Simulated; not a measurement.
# Al10Ti2, a composed functional: a self-consistent calculation at fixed positions

Program: an electronic-structure code (development build), plane waves with its own PAW datasets. The cell is a known structure type with other elements put in, then strained and with its atoms displaced. It was generated, and needn't be a real material.

## Input

Lengths are in Å, energies in eV and positions fractional. Keys for the starting density, mixing and convergence are left out.

```yaml
crystal:
  lattice:
    - [4.805073, 0.084129, -0.065831]
    - [-2.329678, 4.082862, 0.043229]
    - [-0.118742, 0.021481, 8.641259]
  atoms:
    - { symbol: Al, position: [0.300725, 0.283834, 0.271815] }
    - { symbol: Al, position: [0.0033, 0.363534, 0.721969] }
    - { symbol: Al, position: [0.629108, 0.980178, 0.254779] }
    - { symbol: Al, position: [0.676461, 0.685102, 0.752932] }
    - { symbol: Al, position: [0.019341, 0.679995, 0.24648] }
    - { symbol: Al, position: [0.354096, 0.034099, 0.792274] }
    - { symbol: Al, position: [0.069479, 0.007631, 0.013762] }
    - { symbol: Al, position: [0.078492, 0.044842, 0.516898] }
    - { symbol: Ti, position: [0.408406, 0.677163, 0.483193] }
    - { symbol: Ti, position: [0.699157, 0.294024, 0.999771] }
    - { symbol: Al, position: [0.328286, 0.651646, 0.03937] }
    - { symbol: Al, position: [0.688955, 0.387602, 0.505519] }
kpoints:
  mp_grid: { grid: [4, 5, 2], shift: [0.0, 0.0, 0.5] }
magnetization:
  spin_polarized: false
scf:
  occupations: { method: fermi_dirac, width: 0.0291 }
  lower_state_search: "off"
hamiltonian:
  pseudopotentials: { kind: paw }
  xc: { exchange: rpw86, correlation: lda }
basis:
  ecutwfc: 420
```

## Result

- Free energy: -10696.0479 eV per cell, -891.3373 eV per atom (its zero depends on the PAW datasets)
- Energy extrapolated to zero smearing: -10696.0350 eV per cell
- Valence electrons: 54
- k-points at the start of the run: 20
- Spin: not polarised

Electrons near each atom are the smooth valence density's integral over a sphere (radii in Å: Al 1.40, Ti 1.40). The spheres may overlap, only waves up to 11 Å⁻¹ are summed, and the values aren't ionic charges.

| Atom | Electrons |
|---|---|
| Al 1 | 2.67 |
| Al 2 | 2.44 |
| Al 3 | 2.65 |
| Al 4 | 2.37 |
| Al 5 | 2.60 |
| Al 6 | 2.55 |
| Al 7 | 2.60 |
| Al 8 | 2.51 |
| Ti 9 | 11.42 |
| Ti 10 | 11.30 |
| Al 11 | 2.60 |
| Al 12 | 2.63 |

Long-wave Fourier components of the smooth valence density, as its integral over the cell times exp(-iG·r), in electrons:

| h k l | d, Å | Re | Im |
|---|---|---|---|
| 0 0 1 | 8.639 | -0.12 | -1.77 |
| 0 0 2 | 4.319 | 15.7 | 1.34 |
| 1 0 0 | 4.214 | -9.47 | 2.09 |
| 0 1 0 | 4.123 | -5.31 | -0.83 |
| 1 -1 0 | 4.087 | -7.36 | 2.75 |
| 1 0 -1 | 3.820 | 5.60 | 10.0 |
| 1 0 1 | 3.756 | 2.87 | 11.7 |
| 1 -1 -1 | 3.733 | -7.69 | -12.4 |
| 0 1 1 | 3.729 | 3.45 | -13.9 |
| 0 1 -1 | 3.713 | 0.93 | -13.9 |
| 1 -1 1 | 3.658 | -5.37 | -11.6 |
| 1 0 -2 | 3.049 | -8.83 | 4.69 |
| 1 -1 -2 | 3.009 | -5.26 | 2.74 |
| 0 1 2 | 2.991 | -6.09 | -1.17 |

This state isn't known to be the ground state.
